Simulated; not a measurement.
# O4Ta4N4, r2SCAN: a self-consistent calculation at fixed positions

Program: an electronic-structure code (development build), plane waves with its own PAW datasets. The cell is a slab in vacuum. It was generated, and needn't be a real material.

## Input

Lengths are in Å, energies in eV and positions fractional. Keys for the starting density, mixing and convergence are left out.

```yaml
crystal:
  lattice:
    - [5.215613, 0.0, 0.0]
    - [-0.751402, 5.06895, 0.0]
    - [0.0, 0.0, 13.520734]
  atoms:
    - { symbol: O, position: [0.340965, 0.120434, 0.252334] }
    - { symbol: O, position: [0.147969, 0.966279, 0.090339] }
    - { symbol: O, position: [0.620009, 0.928606, 0.009031] }
    - { symbol: O, position: [0.822437, 0.076669, 0.199356] }
    - { symbol: Ta, position: [0.199241, 0.328179, 0.151715] }
    - { symbol: Ta, position: [0.242159, 0.738941, 0.329863] }
    - { symbol: Ta, position: [0.753139, 0.69287, 0.119615] }
    - { symbol: Ta, position: [0.67885, 0.327069, 0.302699] }
    - { symbol: "N", position: [0.42289, 0.46525, 0.044063] }
    - { symbol: "N", position: [0.011785, 0.582065, 0.234838] }
    - { symbol: "N", position: [0.521105, 0.606979, 0.231721] }
    - { symbol: "N", position: [0.990739, 0.431113, 0.052826] }
kpoints:
  mp_grid: { grid: [4, 4, 1], shift: [0.5, 0.5, 0.0] }
magnetization:
  spin_polarized: false
scf:
  occupations: { method: fermi_dirac }
  lower_state_search: "off"
hamiltonian:
  pseudopotentials: { kind: paw }
  xc: r2scan
basis:
  ecutwfc: 500
```

## Result

- Free energy: -43583.2462 eV per cell, -3631.9372 eV per atom (its zero depends on the PAW datasets)
- Energy extrapolated to zero smearing: -43583.0768 eV per cell
- Valence electrons: 96
- k-points at the start of the run: 8
- Spin: not polarised

Electrons near each atom are the smooth valence density's integral over a sphere (radii in Å: O 0.95, Ta 1.40, N 1.02). The spheres may overlap, only waves up to 11 Å⁻¹ are summed, and the values aren't ionic charges.

| Atom | Electrons |
|---|---|
| O 1 | 5.81 |
| O 2 | 5.56 |
| O 3 | 5.33 |
| O 4 | 5.66 |
| Ta 5 | 12.28 |
| Ta 6 | 11.25 |
| Ta 7 | 11.37 |
| Ta 8 | 11.25 |
| N 9 | 4.65 |
| N 10 | 5.21 |
| N 11 | 5.15 |
| N 12 | 4.78 |

Long-wave Fourier components of the smooth valence density, as the integral over the cell of the density times exp(-iG·r), in electrons:

| h k l | d, Å | Re | Im |
|---|---|---|---|
| 0 0 1 | 13.521 | 29.6 | -68.8 |
| 0 0 2 | 6.760 | -21.1 | -21.5 |
| 1 0 0 | 5.159 | -1.20 | -2.37 |
| 0 1 0 | 5.069 | -9.88 | 0.89 |
| 1 0 1 | 4.820 | -0.54 | 2.91 |
| 1 0 -1 | 4.820 | 6.29 | 3.62 |
| 0 1 1 | 4.746 | -2.44 | 9.00 |
| 0 1 -1 | 4.746 | 0.99 | -8.43 |
| 0 0 3 | 4.507 | 5.08 | 0.07 |
| 1 0 2 | 4.101 | 2.44 | -6.42 |
| 1 0 -2 | 4.101 | -1.45 | 11.5 |
| 0 1 2 | 4.056 | 1.95 | 7.34 |
| 0 1 -2 | 4.056 | 6.56 | 4.08 |
| 1 -1 0 | 3.914 | 1.37 | -0.47 |

This state isn't known to be the ground state.
